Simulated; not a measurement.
# H5Cl5, a composed functional: a self-consistent calculation at fixed positions

Program: an electronic-structure code (development build), plane waves with its own PAW datasets. The cell is a slab in vacuum. It was generated, and needn't be a real material.

## Input

Lengths are in Å, energies in eV and positions fractional. Keys for the starting density, mixing and convergence are left out.

```yaml
crystal:
  lattice:
    - [3.664498, 0.0, 0.0]
    - [-1.741319, 3.38966, 0.0]
    - [0.0, 0.0, 31.14428318]
  atoms:
    - { symbol: H, position: [0.108547, 0.927099, 0.27292328] }
    - { symbol: H, position: [0.447677, 0.536786, 0.37515712] }
    - { symbol: H, position: [0.773023, 0.054526, 0.47724994] }
    - { symbol: H, position: [0.981104, 0.608046, 0.57676633] }
    - { symbol: H, position: [0.416047, 0.179775, 0.67302302] }
    - { symbol: Cl, position: [0.83534, 0.176442, 0.32133147] }
    - { symbol: Cl, position: [0.039922, 0.755996, 0.43450817] }
    - { symbol: Cl, position: [0.413475, 0.367932, 0.52436033] }
    - { symbol: Cl, position: [0.763355, 0.925224, 0.62289838] }
    - { symbol: Cl, position: [0.068447, 0.520627, 0.72707672] }
kpoints:
  mp_grid: { grid: [6, 5, 1], shift: [0.0, 0.5, 0.0] }
magnetization:
  spin_polarized: false
scf:
  occupations: { method: fermi_dirac }
  lower_state_search: "off"
hamiltonian:
  pseudopotentials: { kind: paw }
  xc: { exchange: r2scan, correlation: pbesol }
efield:
  axis: 3
  dipole_correction: true
  amplitude: 0.232
basis:
  ecutwfc: 500
```

## Result

- Free energy: -5500.6651 eV per cell, -550.0665 eV per atom (its zero depends on the PAW datasets)
- Energy extrapolated to zero smearing: -5500.5699 eV per cell
- Valence electrons: 40
- k-points at the start of the run: 16
- Spin: not polarised

Electrons near each atom are the smooth valence density's integral over a sphere (radii in Å: H 0.66, Cl 1.28). The spheres may overlap, only waves up to 11 Å⁻¹ are summed, and the values aren't ionic charges.

| Atom | Electrons |
|---|---|
| H 1 | 0.37 |
| H 2 | 0.31 |
| H 3 | 0.29 |
| H 4 | 0.29 |
| H 5 | 0.28 |
| Cl 6 | 5.94 |
| Cl 7 | 5.97 |
| Cl 8 | 6.00 |
| Cl 9 | 5.98 |
| Cl 10 | 5.89 |

Long-wave Fourier components of the smooth valence density, as its integral over the cell times exp(-iG·r), in electrons:

| h k l | d, Å | Re | Im |
|---|---|---|---|
| 0 0 1 | 31.144 | -25.4 | 3.24 |
| 0 0 2 | 15.572 | 0.55 | -0.51 |
| 0 0 3 | 10.381 | 6.57 | -2.36 |
| 0 0 4 | 7.786 | 2.30 | -0.48 |
| 0 0 5 | 6.229 | -6.18 | 2.48 |
| 0 0 6 | 5.191 | -0.02 | 2.90 |
| 0 0 7 | 4.449 | 3.89 | -7.76 |
| 0 0 8 | 3.893 | -0.58 | 1.43 |
| 0 0 9 | 3.461 | -1.77 | 10.9 |
| 0 1 0 | 3.390 | -0.86 | -0.13 |
| 0 1 1 | 3.370 | -2.57 | -4.29 |
| 0 1 -1 | 3.370 | 2.24 | 3.09 |
| 0 1 2 | 3.312 | 0.56 | 1.49 |
| 0 1 -2 | 3.312 | -0.74 | 1.81 |

This state isn't known to be the ground state.
